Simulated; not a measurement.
# Ca2C2N4, r2SCAN: a self-consistent calculation at fixed positions

Program: an electronic-structure code (development build), plane waves with its own PAW datasets. The cell is strained, with displaced atoms. It was generated, and needn't be a real material.

## Input

Lengths are in Å, energies in eV and positions fractional. Keys for the starting density, mixing and convergence are left out.

```yaml
crystal:
  lattice:
    - [1.194284, -3.506759, -0.002639]
    - [1.311982, 0.515133, -6.119935]
    - [4.158352, 1.650558, 3.0582]
  atoms:
    - { symbol: Ca, position: [0.977196, 0.009097, 0.975372] }
    - { symbol: Ca, position: [0.49148, 0.488149, 0.975251] }
    - { symbol: C, position: [0.487414, 0.005129, 0.51021] }
    - { symbol: C, position: [0.005125, 0.495942, 0.48411] }
    - { symbol: "N", position: [0.009656, 0.415072, 0.251744] }
    - { symbol: "N", position: [0.458999, 0.931664, 0.262959] }
    - { symbol: "N", position: [0.472119, 0.073404, 0.739554] }
    - { symbol: "N", position: [0.979266, 0.561545, 0.742103] }
kpoints:
  mp_grid: { grid: [5, 3, 4], shift: [0.5, 0.0, 0.0] }
magnetization:
  spin_polarized: false
scf:
  occupations: { method: cold, width: 0.0335 }
  lower_state_search: "off"
hamiltonian:
  pseudopotentials: { kind: paw }
  xc: r2scan
basis:
  ecutwfc: 500
```

## Result

- Free energy: -5693.2447 eV per cell, -711.6556 eV per atom (its zero depends on the PAW datasets)
- Energy extrapolated to zero smearing: -5693.2447 eV per cell
- Valence electrons: 48
- k-points at the start of the run: 31
- Spin: not polarised

Electrons near each atom are the smooth valence density's integral over a sphere (radii in Å: Ca 1.40, C 1.06, N 1.02). The spheres may overlap, only waves up to 11 Å⁻¹ are summed, and the values aren't ionic charges.

| Atom | Electrons |
|---|---|
| Ca 1 | 8.49 |
| Ca 2 | 8.50 |
| C 3 | 5.42 |
| C 4 | 5.15 |
| N 5 | 5.48 |
| N 6 | 5.30 |
| N 7 | 5.57 |
| N 8 | 5.21 |

Long-wave Fourier components of the smooth valence density, as the integral over the cell of the density times exp(-iG·r), in electrons:

| h k l | d, Å | Re | Im |
|---|---|---|---|
| 0 1 0 | 5.846 | 0.11 | -1.98 |
| 0 0 1 | 5.040 | 8.18 | 2.26 |
| 0 1 -1 | 4.777 | -0.39 | -0.94 |
| 1 0 0 | 3.700 | 0.06 | -1.17 |
| 0 1 1 | 3.272 | -0.25 | -0.66 |
| 1 -1 0 | 3.165 | -5.66 | -0.41 |
| 1 1 0 | 3.090 | -5.84 | -0.84 |
| 0 2 -1 | 3.060 | -4.70 | -2.07 |
| 1 0 -1 | 3.054 | 1.31 | 1.33 |
| 1 1 -1 | 2.960 | 21.5 | 0.53 |
| 0 2 0 | 2.923 | 23.5 | 0.61 |
| 1 0 1 | 2.916 | -0.76 | 0.30 |
| 1 -1 1 | 2.892 | 21.4 | 3.40 |
| 0 1 -2 | 2.701 | 0.04 | 0.06 |

This state isn't known to be the ground state.
